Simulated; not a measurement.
# PdCoO2, a composed functional: a self-consistent calculation at fixed positions

Program: an electronic-structure code (development build), plane waves with its own PAW datasets. The cell is strained, with displaced atoms. It was generated, and needn't be a real material.

## Input

Lengths are in Å, energies in eV and positions fractional. Keys for the starting density, mixing and convergence are left out.

```yaml
crystal:
  lattice:
    - [1.46925, 2.422478, -0.048666]
    - [-1.390585, 2.377061, 0.011178]
    - [-0.151589, -1.645188, 6.025909]
  atoms:
    - { symbol: Pd, position: [0.006505, 0.079173, 0.008821] }
    - { symbol: Co, position: [0.474757, 0.500813, 0.488366] }
    - { symbol: O, position: [0.07358, 0.113985, 0.328034] }
    - { symbol: O, position: [0.915289, 0.921034, 0.67808] }
kpoints:
  mp_grid: { grid: [7, 7, 3], shift: [0.5, 0.5, 0.0] }
magnetization:
  spin_polarized: false
scf:
  occupations: { method: fermi_dirac }
  lower_state_search: "off"
hamiltonian:
  pseudopotentials: { kind: paw }
  xc:
    exchange: { pbe: { weight: 1.0, kappa: 0.756, mu: 0.2435 } }
    correlation: pbe
basis:
  ecutwfc: 420
```

## Result

- Free energy: -13260.0143 eV per cell, -3315.0036 eV per atom (its zero depends on the PAW datasets)
- Energy extrapolated to zero smearing: -13259.9939 eV per cell
- Valence electrons: 47
- k-points at the start of the run: 74
- Spin: not polarised

Electrons near each atom are the smooth valence density's integral over a sphere (radii in Å: Pd 1.40, Co 1.39, O 0.95). The spheres may overlap, only waves up to 11 Å⁻¹ are summed, and the values aren't ionic charges.

| Atom | Electrons |
|---|---|
| Pd 1 | 17.52 |
| Co 2 | 17.74 |
| O 3 | 5.77 |
| O 4 | 5.68 |

Long-wave Fourier components of the smooth valence density, as its integral over the cell times exp(-iG·r), in electrons:

| h k l | d, Å | Re | Im |
|---|---|---|---|
| 0 0 1 | 6.009 | -4.57 | -1.89 |
| 0 0 2 | 3.005 | 18.8 | 0.70 |
| 1 0 0 | 2.452 | 5.15 | -1.93 |
| 1 0 -1 | 2.427 | 20.7 | 1.10 |
| 0 1 0 | 2.408 | 3.26 | -5.09 |
| 1 1 -1 | 2.382 | 1.60 | -5.39 |
| 0 1 -1 | 2.322 | 19.8 | -4.76 |
| 1 1 0 | 2.310 | 21.4 | -3.17 |
| 0 1 1 | 2.158 | 11.4 | -2.87 |
| 1 0 1 | 2.140 | 12.6 | 1.46 |
| 1 1 -2 | 2.130 | 11.1 | -3.03 |
| 1 0 -2 | 2.092 | -7.72 | 0.02 |
| 0 0 3 | 2.003 | 4.06 | -3.73 |
| 0 1 -2 | 1.984 | -8.14 | -0.93 |

This state isn't known to be the ground state.
